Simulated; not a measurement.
# YSe2, PBE: a self-consistent calculation at fixed positions

Program: an electronic-structure code (development build), plane waves with its own PAW datasets. The cell is a known structure type with other elements put in, then strained and with its atoms displaced. It was generated, and needn't be a real material.

## Input

Lengths are in Å, energies in eV and positions fractional. Keys for the starting density, mixing and convergence are left out.

```yaml
crystal:
  lattice:
    - [1.878364, 3.255379, -0.033345]
    - [-1.993699, 3.321968, 0.00236]
    - [-0.057541, -0.02883, 6.35173]
  atoms:
    - { symbol: "Y", position: [0.102354, 0.940827, 0.028098] }
    - { symbol: Se, position: [0.347175, 0.372393, 0.238388] }
    - { symbol: Se, position: [0.678734, 0.650368, 0.782478] }
kpoints:
  mp_grid: { grid: [6, 5, 3], shift: [0.0, 0.5, 0.0] }
magnetization:
  spin_polarized: false
scf:
  occupations: { method: fermi_dirac }
  lower_state_search: "off"
hamiltonian:
  pseudopotentials: { kind: paw }
  xc: pbe
basis:
  ecutwfc: 420
```

## Result

- Free energy: -14789.0737 eV per cell, -4929.6912 eV per atom (its zero depends on the PAW datasets)
- Energy extrapolated to zero smearing: -14789.0311 eV per cell
- Valence electrons: 43
- k-points at the start of the run: 46
- Spin: not polarised

Electrons near each atom are the smooth valence density's integral over a sphere (radii in Å: Y 1.40, Se 1.40). The spheres may overlap, only waves up to 11 Å⁻¹ are summed, and the values aren't ionic charges.

| Atom | Electrons |
|---|---|
| Y 1 | 9.33 |
| Se 2 | 15.24 |
| Se 3 | 15.05 |

Long-wave Fourier components of the smooth valence density, as its integral over the cell times exp(-iG·r), in electrons:

| h k l | d, Å | Re | Im |
|---|---|---|---|
| 0 0 1 | 6.351 | 12.8 | -1.83 |
| 0 1 0 | 3.387 | -9.46 | 3.27 |
| 1 1 0 | 3.287 | -2.06 | -0.35 |
| 1 0 0 | 3.285 | -6.95 | -2.61 |
| 0 0 2 | 3.175 | -16.2 | 0.86 |
| 0 1 1 | 3.002 | -13.2 | 3.61 |
| 0 1 -1 | 2.975 | 18.9 | 2.63 |
| 1 0 -1 | 2.943 | 21.5 | -2.63 |
| 1 1 -1 | 2.931 | -15.8 | 1.34 |
| 1 1 1 | 2.908 | 23.0 | -6.29 |
| 1 0 1 | 2.894 | -16.1 | -0.86 |
| 0 1 2 | 2.330 | 10.8 | -1.32 |
| 1 0 -2 | 2.307 | 16.6 | -0.27 |
| 0 1 -2 | 2.304 | 17.7 | 3.25 |

This state isn't known to be the ground state.
